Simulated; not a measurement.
# N2H8F2, revPBE: a self-consistent calculation at fixed positions

Program: an electronic-structure code (development build), plane waves with its own PAW datasets. The cell is strained, with displaced atoms. It was generated, and needn't be a real material.

## Input

Lengths are in Å, energies in eV and positions fractional. Keys for the starting density, mixing and convergence are left out.

```yaml
crystal:
  lattice:
    - [4.506628, -0.026642, -0.002953]
    - [-2.276387, 3.910167, -0.011398]
    - [-0.004766, -0.023988, 7.368361]
  atoms:
    - { symbol: "N", position: [0.330695, 0.666342, 0.375543] }
    - { symbol: "N", position: [0.66631, 0.33635, 0.87308] }
    - { symbol: H, position: [0.327552, 0.670457, 0.227141] }
    - { symbol: H, position: [0.670037, 0.337002, 0.728818] }
    - { symbol: H, position: [0.460002, 0.53695, 0.421499] }
    - { symbol: H, position: [0.917812, 0.455091, 0.919617] }
    - { symbol: H, position: [0.457115, 0.914913, 0.42508] }
    - { symbol: H, position: [0.53956, 0.460029, 0.920333] }
    - { symbol: H, position: [0.090844, 0.548673, 0.421053] }
    - { symbol: H, position: [0.543416, 0.086001, 0.921814] }
    - { symbol: F, position: [0.332105, 0.664857, 0.000788] }
    - { symbol: F, position: [0.668559, 0.336011, 0.501028] }
kpoints:
  mp_grid: { grid: [5, 5, 3], shift: [0.5, 0.0, 0.5] }
magnetization:
  spin_polarized: false
scf:
  occupations: { method: fermi_dirac, width: 0.0242 }
  lower_state_search: "off"
hamiltonian:
  pseudopotentials: { kind: paw }
  xc: revpbe
total_charge: 2
basis:
  ecutwfc: 420
```

## Result

- Free energy: -2513.1725 eV per cell, -209.4310 eV per atom (its zero depends on the PAW datasets)
- Energy extrapolated to zero smearing: -2513.1444 eV per cell
- Valence electrons: 30
- k-points at the start of the run: 38
- Spin: not polarised

Electrons near each atom are the smooth valence density's integral over a sphere (radii in Å: N 1.02, H 0.66, F 0.96). The spheres may overlap, only waves up to 11 Å⁻¹ are summed, and the values aren't ionic charges.

| Atom | Electrons |
|---|---|
| N 1 | 5.47 |
| N 2 | 5.48 |
| H 3 | 0.79 |
| H 4 | 0.84 |
| H 5 | 0.83 |
| H 6 | 0.89 |
| H 7 | 0.90 |
| H 8 | 0.88 |
| H 9 | 0.98 |
| H 10 | 0.88 |
| F 11 | 6.36 |
| F 12 | 6.35 |

Long-wave Fourier components of the smooth valence density, as its integral over the cell times exp(-iG·r), in electrons:

| h k l | d, Å | Re | Im |
|---|---|---|---|
| 0 0 1 | 7.368 | -0.06 | 0.09 |
| 1 -1 0 | 3.921 | -11.7 | -0.09 |
| 0 1 0 | 3.897 | -12.0 | 0.06 |
| 1 0 0 | 3.881 | -11.6 | -0.05 |
| 0 0 2 | 3.684 | 12.3 | 10.3 |
| 1 -1 1 | 3.465 | 6.29 | 4.37 |
| 1 -1 -1 | 3.459 | -6.09 | 4.23 |
| 0 1 -1 | 3.454 | -6.18 | 4.26 |
| 1 0 -1 | 3.440 | 6.20 | -4.19 |
| 0 1 1 | 3.435 | 6.17 | 4.08 |
| 1 0 1 | 3.428 | -6.26 | -4.35 |
| 1 -1 2 | 2.688 | -4.94 | -3.68 |
| 0 1 -2 | 2.686 | -5.08 | 3.99 |
| 1 -1 -2 | 2.682 | -5.02 | 3.90 |

This state isn't known to be the ground state.
